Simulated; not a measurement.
# InSiTe3, r2SCAN with spin-orbit coupling: a self-consistent calculation at fixed positions

Program: an electronic-structure code (development build), plane waves with its own PAW datasets. The cell matches entry 1540884 of the Crystallography Open Database, at 1.005 times its volume per atom.

## Input

Lengths are in Å, energies in eV and positions fractional. Keys for the starting density, mixing and convergence are left out.

```yaml
crystal:
  lattice:
    - [3.526624, 6.108291, 0.0]
    - [-3.526624, 6.108291, 0.0]
    - [0.0, 0.0, 7.11235]
  atoms:
    - { symbol: In, position: [0.3333, 0.3334, 0.4999] }
    - { symbol: Si, position: [0.0, 0.0, 0.3382] }
    - { symbol: Te, position: [0.0, 0.6601, 0.23403] }
    - { symbol: Te, position: [0.3399, 0.0, 0.23403] }
    - { symbol: Te, position: [0.6601, 0.3399, 0.23403] }
kpoints:
  mp_grid: { grid: [3, 3, 3], shift: [0.0, 0.0, 0.0] }
magnetization:
  noncollinear: true
  spin_orbit: true
scf:
  occupations: { method: fermi_dirac, width: 0.0368 }
hamiltonian:
  pseudopotentials: { kind: paw_fr }
  xc: r2scan
basis:
  ecutwfc: 500
```

## Result

- Free energy: -27189.9832 eV per cell, -5437.9966 eV per atom (its zero depends on the PAW datasets)
- Energy extrapolated to zero smearing: -27189.9729 eV per cell
- Valence electrons: 65
- k-points at the start of the run: 14
- Spin: spinor wavefunctions, with every site's spin moment under 0.01 μB

Electrons near each atom are the smooth valence density's integral over a sphere (radii in Å: In 1.40, Si 1.40, Te 1.40). The spheres may overlap, only waves up to 11 Å⁻¹ are summed, and the values aren't ionic charges.

| Atom | Electrons |
|---|---|
| In 1 | 11.31 |
| Si 2 | 3.19 |
| Te 3 | 14.06 |
| Te 4 | 14.06 |
| Te 5 | 14.06 |

Long-wave Fourier components of the smooth valence density, as the integral over the cell of the density times exp(-iG·r), in electrons:

| h k l | d, Å | Re | Im |
|---|---|---|---|
| 0 0 1 | 7.112 | -8.82 | -45.4 |
| 0 1 0 | 6.108 | -3.70 | -9.55 |
| 1 0 0 | 6.108 | -3.69 | -9.55 |
| 1 1 0 | 6.108 | -3.69 | 9.55 |
| 0 1 1 | 4.634 | 3.83 | 7.55 |
| 0 1 -1 | 4.634 | 3.80 | 9.64 |
| 1 0 1 | 4.634 | 3.83 | 7.55 |
| 1 0 -1 | 4.634 | 3.79 | 9.64 |
| 1 1 1 | 4.634 | 3.79 | -9.64 |
| 1 1 -1 | 4.634 | 3.83 | -7.55 |
| 0 0 2 | 3.556 | -23.7 | -4.90 |
| 1 -1 0 | 3.527 | -5.90 | -27.6 |
| 1 2 0 | 3.527 | -5.90 | -27.6 |
| 2 1 0 | 3.527 | -5.90 | 27.6 |

This state isn't known to be the ground state.
